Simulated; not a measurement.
# TlBiRb2Cl6, r2SCAN: a self-consistent calculation at fixed positions

Program: an electronic-structure code (development build), plane waves with its own PAW datasets. The cell is a known structure type with other elements put in, at an estimated volume. It was generated, and needn't be a real material.

## Input

Lengths are in Å, energies in eV and positions fractional. Keys for the starting density, mixing and convergence are left out.

```yaml
crystal:
  lattice:
    - [0.0, 5.496373, 5.496373]
    - [5.496373, 0.0, 5.496373]
    - [5.496373, 5.496373, 0.0]
  atoms:
    - { symbol: Tl, position: [0.0, 0.0, 0.0], spin: 0.1 }
    - { symbol: Bi, position: [0.5, 0.5, 0.5], spin: 0.1 }
    - { symbol: Rb, position: [0.25, 0.25, 0.25], spin: 0.1 }
    - { symbol: Rb, position: [0.75, 0.75, 0.75], spin: 0.1 }
    - { symbol: Cl, position: [0.7477, 0.2523, 0.2523], spin: 0.1 }
    - { symbol: Cl, position: [0.2523, 0.7477, 0.2523], spin: 0.1 }
    - { symbol: Cl, position: [0.2523, 0.7477, 0.7477], spin: 0.1 }
    - { symbol: Cl, position: [0.7477, 0.2523, 0.7477], spin: 0.1 }
    - { symbol: Cl, position: [0.2523, 0.2523, 0.7477], spin: 0.1 }
    - { symbol: Cl, position: [0.7477, 0.7477, 0.2523], spin: 0.1 }
kpoints:
  mp_grid: { grid: [3, 3, 3], shift: [0.0, 0.0, 0.0] }
magnetization:
  spin_polarized: true
scf:
  occupations: { method: fermi_dirac, width: 0.0406 }
hamiltonian:
  pseudopotentials: { kind: paw }
  xc: r2scan
basis:
  ecutwfc: 500
total_charge: 1.0
```

## Result

- Free energy: -36945.6080 eV per cell, -3694.5608 eV per atom (its zero depends on the PAW datasets)
- Energy extrapolated to zero smearing: -36945.5918 eV per cell
- Valence electrons: 87
- k-points at the start of the run: 4
- Spin: collinear, with every site's spin moment under 0.01 μB

Electrons near each atom are the smooth valence density's integral over a sphere (radii in Å: Tl 1.40, Bi 1.40, Rb 1.40, Cl 1.28). The spheres may overlap, only waves up to 11 Å⁻¹ are summed, and the values aren't ionic charges.

| Atom | Electrons |
|---|---|
| Tl 1 | 11.09 |
| Bi 2 | 12.49 |
| Rb 3 | 7.41 |
| Rb 4 | 7.41 |
| Cl 5 | 6.17 |
| Cl 6 | 6.17 |
| Cl 7 | 6.17 |
| Cl 8 | 6.17 |
| Cl 9 | 6.17 |
| Cl 10 | 6.17 |

Long-wave Fourier components of the smooth valence density, as its integral over the cell times exp(-iG·r), in electrons:

| h k l | d, Å | Re | Im |
|---|---|---|---|
| 0 0 1 | 6.347 | -2.05 | 0.00 |
| 0 1 0 | 6.347 | -2.05 | 0.00 |
| 1 0 0 | 6.347 | -2.05 | 0.00 |
| 1 1 1 | 6.347 | -2.05 | 0.00 |
| 0 1 1 | 5.496 | 20.0 | 0.00 |
| 1 0 1 | 5.496 | 20.0 | 0.00 |
| 1 1 0 | 5.496 | 20.0 | 0.00 |
| 0 1 -1 | 3.886 | 19.7 | 0.00 |
| 1 0 -1 | 3.886 | 19.7 | 0.00 |
| 1 1 2 | 3.886 | 19.7 | 0.00 |
| 1 2 1 | 3.886 | 19.7 | 0.00 |
| 1 -1 0 | 3.886 | 19.7 | 0.00 |
| 2 1 1 | 3.886 | 19.7 | 0.00 |
| 0 1 2 | 3.314 | -0.86 | 0.00 |

This state isn't known to be the ground state.
